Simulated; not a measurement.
# HfCaCl8, PBE: a self-consistent calculation at fixed positions

Program: an electronic-structure code (development build), plane waves with its own PAW datasets. The cell is a crystal's, with a point defect. It was generated, and needn't be a real material.

## Input

Lengths are in Å, energies in eV and positions fractional. Keys for the starting density, mixing and convergence are left out.

```yaml
crystal:
  lattice:
    - [6.40512, -0.073043, -0.09716]
    - [-0.085165, 7.1627, -0.141368]
    - [-2.138621, -0.088943, 6.092774]
  atoms:
    - { symbol: Hf, position: [0.488837, 0.335339, 0.251699] }
    - { symbol: Ca, position: [0.501922, 0.660207, 0.754068] }
    - { symbol: Cl, position: [0.271701, 0.6044, 0.00023] }
    - { symbol: Cl, position: [0.721713, 0.603457, 0.49046] }
    - { symbol: Cl, position: [0.725134, 0.393542, 0.994267] }
    - { symbol: Cl, position: [0.275774, 0.396747, 0.49738] }
    - { symbol: Cl, position: [0.242731, 0.140415, 0.020026] }
    - { symbol: Cl, position: [0.75778, 0.132405, 0.478818] }
    - { symbol: Cl, position: [0.765322, 0.859808, 0.978627] }
    - { symbol: Cl, position: [0.247758, 0.860075, 0.520322] }
kpoints:
  mp_grid: { grid: [3, 3, 3], shift: [0.5, 0.0, 0.0] }
magnetization:
  spin_polarized: false
scf:
  occupations: { method: fermi_dirac }
  lower_state_search: "off"
hamiltonian:
  pseudopotentials: { kind: paw }
  xc: pbe
basis:
  ecutwfc: 420
```

## Result

- Free energy: -26186.6225 eV per cell, -2618.6622 eV per atom (its zero depends on the PAW datasets)
- Energy extrapolated to zero smearing: -26186.4044 eV per cell
- Valence electrons: 92
- k-points at the start of the run: 14
- Spin: not polarised

Electrons near each atom are the smooth valence density's integral over a sphere (radii in Å: Hf 1.40, Ca 1.40, Cl 1.28). The spheres may overlap, only waves up to 11 Å⁻¹ are summed, and the values aren't ionic charges.

| Atom | Electrons |
|---|---|
| Hf 1 | 24.05 |
| Ca 2 | 9.01 |
| Cl 3 | 6.18 |
| Cl 4 | 6.21 |
| Cl 5 | 6.16 |
| Cl 6 | 6.24 |
| Cl 7 | 6.31 |
| Cl 8 | 6.16 |
| Cl 9 | 6.14 |
| Cl 10 | 6.09 |

Long-wave Fourier components of the smooth valence density, as its integral over the cell times exp(-iG·r), in electrons:

| h k l | d, Å | Re | Im |
|---|---|---|---|
| 0 1 0 | 7.157 | -20.3 | -12.8 |
| 0 0 1 | 6.056 | -0.03 | -14.8 |
| 1 0 0 | 6.009 | -33.6 | -1.54 |
| 1 0 -1 | 5.275 | 2.35 | -14.2 |
| 0 1 -1 | 4.714 | 26.4 | -6.88 |
| 1 -1 0 | 4.683 | 19.6 | -11.0 |
| 0 1 1 | 4.537 | -26.3 | 7.09 |
| 1 1 0 | 4.525 | 16.6 | 12.9 |
| 1 1 -1 | 4.253 | -27.4 | 5.20 |
| 1 -1 -1 | 4.240 | 25.8 | 7.96 |
| 1 0 1 | 3.676 | -0.84 | 12.7 |
| 0 2 0 | 3.579 | -10.4 | 10.9 |
| 1 -1 1 | 3.332 | -17.6 | -7.51 |
| 1 1 1 | 3.212 | 18.6 | -4.72 |

This state isn't known to be the ground state.
